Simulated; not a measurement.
# Rh2Si2Ge, PBEsol with spin-orbit coupling: a self-consistent calculation at fixed positions

Program: an electronic-structure code (development build), plane waves with its own PAW datasets. The cell is a crystal's, with a point defect. It was generated, and needn't be a real material.

## Input

Lengths are in Å, energies in eV and positions fractional. Keys for the starting density, mixing and convergence are left out.

```yaml
crystal:
  lattice:
    - [-2.990563, 5.895516, 2.762448]
    - [2.91385, -0.103188, 2.892111]
    - [2.806917, 2.854063, 0.003745]
  atoms:
    - { symbol: Rh, position: [0.13758, 0.370771, 0.190088], spin: 1, spin_axis: [-0.41741, 0.82287, 0.38557] }
    - { symbol: Rh, position: [0.611693, 0.8195, 0.274987], spin: 1, spin_axis: [-0.41741, 0.82287, 0.38557] }
    - { symbol: Si, position: [0.996413, 0.98839, 0.016724] }
    - { symbol: Si, position: [0.494155, 0.555531, 0.003794] }
    - { symbol: Ge, position: [0.852998, 0.65239, 0.840083] }
kpoints:
  mp_grid: { grid: [3, 5, 6], shift: [0.0, 0.5, 0.5] }
magnetization:
  noncollinear: true
  spin_orbit: true
scf:
  occupations: { method: cold, width: 0.0107 }
hamiltonian:
  pseudopotentials: { kind: paw_fr }
  xc: pbesol
basis:
  ecutwfc: 420
```

## Result

- Free energy: -18176.0526 eV per cell, -3635.2105 eV per atom (its zero depends on the PAW datasets)
- Energy extrapolated to zero smearing: -18176.0526 eV per cell
- Valence electrons: 56
- k-points at the start of the run: 90
- Spin: spinor wavefunctions, with every site's spin moment under 0.01 μB

Electrons near each atom are the smooth valence density's integral over a sphere (radii in Å: Rh 1.40, Si 1.40, Ge 1.40). The spheres may overlap, only waves up to 11 Å⁻¹ are summed, and the values aren't ionic charges.

| Atom | Electrons |
|---|---|
| Rh 1 | 16.25 |
| Rh 2 | 16.47 |
| Si 3 | 3.66 |
| Si 4 | 3.71 |
| Ge 5 | 13.26 |

Long-wave Fourier components of the smooth valence density, as its integral over the cell times exp(-iG·r), in electrons:

| h k l | d, Å | Re | Im |
|---|---|---|---|
| 1 0 0 | 6.675 | 5.91 | 8.32 |
| 0 1 0 | 3.512 | -9.14 | 11.4 |
| 1 0 1 | 3.478 | -0.19 | 6.85 |
| 0 1 1 | 3.442 | -11.3 | -2.16 |
| 1 -1 0 | 3.439 | 10.4 | 13.8 |
| 2 0 0 | 3.338 | 0.01 | -12.9 |
| 1 1 1 | 3.282 | -10.1 | 13.1 |
| 0 0 1 | 3.275 | 10.4 | -13.5 |
| 2 0 1 | 2.924 | -27.9 | 0.30 |
| 1 -1 -1 | 2.876 | -23.7 | -0.78 |
| 1 1 0 | 2.857 | -27.2 | -3.70 |
| 2 -1 0 | 2.744 | 8.65 | -3.32 |
| 2 1 1 | 2.615 | 3.77 | -8.60 |
| 1 0 -1 | 2.593 | 12.8 | -5.55 |

This state isn't known to be the ground state.
